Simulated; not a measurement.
# HgS4CdSe, a composed functional: a self-consistent calculation at fixed positions

Program: an electronic-structure code (development build), plane waves with its own PAW datasets. The cell is a crystal's, with a point defect. It was generated, and needn't be a real material.

## Input

Lengths are in Å, energies in eV and positions fractional. Keys for the starting density, mixing and convergence are left out.

```yaml
crystal:
  lattice:
    - [0.006785, -0.00127, 4.576594]
    - [6.061382, -6.055339, 2.298975]
    - [6.070278, 6.07102, -2.280986]
  atoms:
    - { symbol: Hg, position: [0.016411, 0.001362, 0.00405] }
    - { symbol: S, position: [0.425986, 0.011109, 0.26592] }
    - { symbol: S, position: [0.572656, 0.278404, 0.990134] }
    - { symbol: S, position: [0.141311, 0.976147, 0.718877] }
    - { symbol: S, position: [0.87882, 0.712459, 0.011889] }
    - { symbol: Cd, position: [0.719086, 0.509918, 0.495298] }
    - { symbol: Se, position: [0.482434, 0.26194, 0.644911] }
kpoints:
  mp_grid: { grid: [4, 2, 2], shift: [0.0, 0.0, 0.5] }
magnetization:
  spin_polarized: false
scf:
  occupations: { method: cold, width: 0.0483 }
  lower_state_search: "off"
hamiltonian:
  pseudopotentials: { kind: paw }
  xc: { exchange: { b88: 0.3, rpw86: 0.7 }, correlation: lyp }
basis:
  ecutwfc: 420
```

## Result

- Free energy: -31303.9051 eV per cell, -4471.9864 eV per atom (its zero depends on the PAW datasets)
- Energy extrapolated to zero smearing: -31303.9022 eV per cell
- Valence electrons: 80
- k-points at the start of the run: 8
- Spin: not polarised

Electrons near each atom are the smooth valence density's integral over a sphere (radii in Å: Hg 1.40, S 1.32, Cd 1.40, Se 1.40). The spheres may overlap, only waves up to 11 Å⁻¹ are summed, and the values aren't ionic charges.

| Atom | Electrons |
|---|---|
| Hg 1 | 18.40 |
| S 2 | 4.85 |
| S 3 | 4.81 |
| S 4 | 4.81 |
| S 5 | 4.79 |
| Cd 6 | 18.46 |
| Se 7 | 14.42 |

Long-wave Fourier components of the smooth valence density, as its integral over the cell times exp(-iG·r), in electrons:

| h k l | d, Å | Re | Im |
|---|---|---|---|
| 0 0 1 | 8.587 | -0.05 | 10.7 |
| 0 1 0 | 8.565 | 7.39 | -13.6 |
| 0 1 1 | 6.066 | 43.2 | 6.41 |
| 0 1 -1 | 6.062 | 21.4 | 8.20 |
| 0 0 2 | 4.294 | 28.7 | -13.2 |
| 1 1 0 | 4.286 | 15.3 | -3.72 |
| 1 1 -1 | 4.282 | 21.9 | 6.12 |
| 0 2 0 | 4.282 | 19.2 | -0.06 |
| 1 0 0 | 4.281 | -2.10 | 12.3 |
| 1 0 -1 | 4.278 | 22.7 | -6.42 |
| 0 1 2 | 3.839 | -19.3 | 2.20 |
| 0 1 -2 | 3.837 | 2.20 | 4.76 |
| 0 2 1 | 3.833 | -3.79 | -10.7 |
| 0 2 -1 | 3.832 | 2.67 | 10.4 |

This state isn't known to be the ground state.
